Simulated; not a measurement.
# HoRh, r2SCAN: a self-consistent calculation at fixed positions

Program: an electronic-structure code (development build), plane waves with its own PAW datasets. The cell is a crystal's, with a point defect. It was generated, and needn't be a real material.

## Input

Lengths are in Å, energies in eV and positions fractional. Keys for the starting density, mixing and convergence are left out.

```yaml
crystal:
  lattice:
    - [3.282181, -0.032309, 0.067566]
    - [-0.032309, 3.34934, -0.001136]
    - [0.067566, -0.001136, 3.389815]
  atoms:
    - { symbol: Ho, position: [0.991784, 0.003022, 0.003505] }
    - { symbol: Rh, position: [0.503503, 0.497876, 0.499777] }
kpoints:
  mp_grid: { grid: [6, 5, 5], shift: [0.5, 0.0, 0.0] }
magnetization:
  spin_polarized: false
scf:
  occupations: { method: fermi_dirac }
  lower_state_search: standard
hamiltonian:
  pseudopotentials: { kind: paw }
  xc: r2scan
basis:
  ecutwfc: 500
```

## Result

- Free energy: -17744.6906 eV per cell, -8872.3453 eV per atom (its zero depends on the PAW datasets)
- Energy extrapolated to zero smearing: -17744.5081 eV per cell
- Valence electrons: 38
- k-points at the start of the run: 75
- Spin: not polarised

Electrons near each atom are the smooth valence density's integral over a sphere (radii in Å: Ho 1.40, Rh 1.40). The spheres may overlap, only waves up to 11 Å⁻¹ are summed, and the values aren't ionic charges.

| Atom | Electrons |
|---|---|
| Ho 1 | 19.10 |
| Rh 2 | 16.34 |

Long-wave Fourier components of the smooth valence density, as its integral over the cell times exp(-iG·r), in electrons:

| h k l | d, Å | Re | Im |
|---|---|---|---|
| 0 0 1 | 3.388 | 2.79 | -0.34 |
| 0 1 0 | 3.349 | 2.79 | -0.43 |
| 1 0 0 | 3.280 | 2.77 | 1.00 |
| 1 0 1 | 2.405 | 19.9 | 0.16 |
| 0 1 -1 | 2.382 | 19.7 | 0.14 |
| 0 1 1 | 2.381 | 19.7 | -0.33 |
| 1 -1 0 | 2.366 | 19.6 | 0.49 |
| 1 1 0 | 2.321 | 19.2 | 0.28 |
| 1 0 -1 | 2.310 | 19.0 | 0.61 |
| 1 -1 1 | 1.967 | 2.74 | 0.67 |
| 1 1 1 | 1.941 | 2.73 | 0.14 |
| 1 -1 -1 | 1.914 | 2.68 | 1.05 |
| 1 1 -1 | 1.889 | 2.69 | 0.54 |
| 0 0 2 | 1.694 | 12.3 | -0.31 |

This state isn't known to be the ground state.
